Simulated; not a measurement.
# As4Te6, PBE: a self-consistent calculation at fixed positions

Program: an electronic-structure code (development build), plane waves with its own PAW datasets. The cell matches entry 9017478 of the Crystallography Open Database, at 1.014 times its volume per atom.

## Input

Lengths are in Å, energies in eV and positions fractional. Keys for the starting density, mixing and convergence are left out.

```yaml
crystal:
  lattice:
    - [0.0, 4.033166, 0.0]
    - [7.200934, -2.016583, 0.0]
    - [0.875965, 0.0, -9.89303]
  atoms:
    - { symbol: As, position: [0.6129, 0.2258, 0.5596] }
    - { symbol: As, position: [0.3871, 0.7742, 0.4404] }
    - { symbol: As, position: [0.201, 0.402, 0.8592] }
    - { symbol: As, position: [0.799, 0.598, 0.1408] }
    - { symbol: Te, position: [0.0289, 0.0578, 0.7116] }
    - { symbol: Te, position: [0.9711, 0.9422, 0.2884] }
    - { symbol: Te, position: [0.778, 0.556, 0.6594] }
    - { symbol: Te, position: [0.222, 0.444, 0.3406] }
    - { symbol: Te, position: [0.3747, 0.7494, 0.9637] }
    - { symbol: Te, position: [0.6253, 0.2506, 0.0363] }
kpoints:
  mp_grid: { grid: [5, 3, 2], shift: [0.0, 0.0, 0.0] }
magnetization:
  spin_polarized: false
scf:
  occupations: { method: cold, width: 0.024 }
  lower_state_search: "off"
hamiltonian:
  pseudopotentials: { kind: paw }
  xc: pbe
basis:
  ecutwfc: 420
```

## Result

- Free energy: -61304.3341 eV per cell, -6130.4334 eV per atom (its zero depends on the PAW datasets)
- Energy extrapolated to zero smearing: -61304.3341 eV per cell
- Valence electrons: 156
- k-points at the start of the run: 16
- Spin: not polarised

Electrons near each atom are the smooth valence density's integral over a sphere (radii in Å: As 1.40, Te 1.40). The spheres may overlap, only waves up to 11 Å⁻¹ are summed, and the values aren't ionic charges.

| Atom | Electrons |
|---|---|
| As 1 | 13.83 |
| As 2 | 13.83 |
| As 3 | 13.80 |
| As 4 | 13.80 |
| Te 5 | 14.03 |
| Te 6 | 14.03 |
| Te 7 | 14.05 |
| Te 8 | 14.05 |
| Te 9 | 14.03 |
| Te 10 | 14.03 |

Long-wave Fourier components of the smooth valence density, as its integral over the cell times exp(-iG·r), in electrons:

| h k l | d, Å | Re | Im |
|---|---|---|---|
| 0 0 1 | 9.893 | -2.59 | 0.00 |
| 0 1 0 | 7.173 | -18.5 | 0.00 |
| 0 1 1 | 6.067 | 6.95 | 0.00 |
| 0 1 -1 | 5.578 | -26.2 | 0.00 |
| 0 0 2 | 4.947 | 3.11 | 0.00 |
| 0 1 2 | 4.251 | -13.3 | 0.00 |
| 0 1 -2 | 3.914 | 5.43 | 0.00 |
| 1 0 0 | 3.883 | -0.22 | 0.00 |
| 1 -1 0 | 3.883 | -0.22 | 0.00 |
| 1 0 1 | 3.644 | -1.60 | 0.00 |
| 1 -1 -1 | 3.644 | -1.60 | 0.00 |
| 0 2 0 | 3.586 | -2.79 | 0.00 |
| 1 0 -1 | 3.585 | -2.47 | 0.00 |
| 1 -1 1 | 3.585 | -2.47 | 0.00 |

This state isn't known to be the ground state.
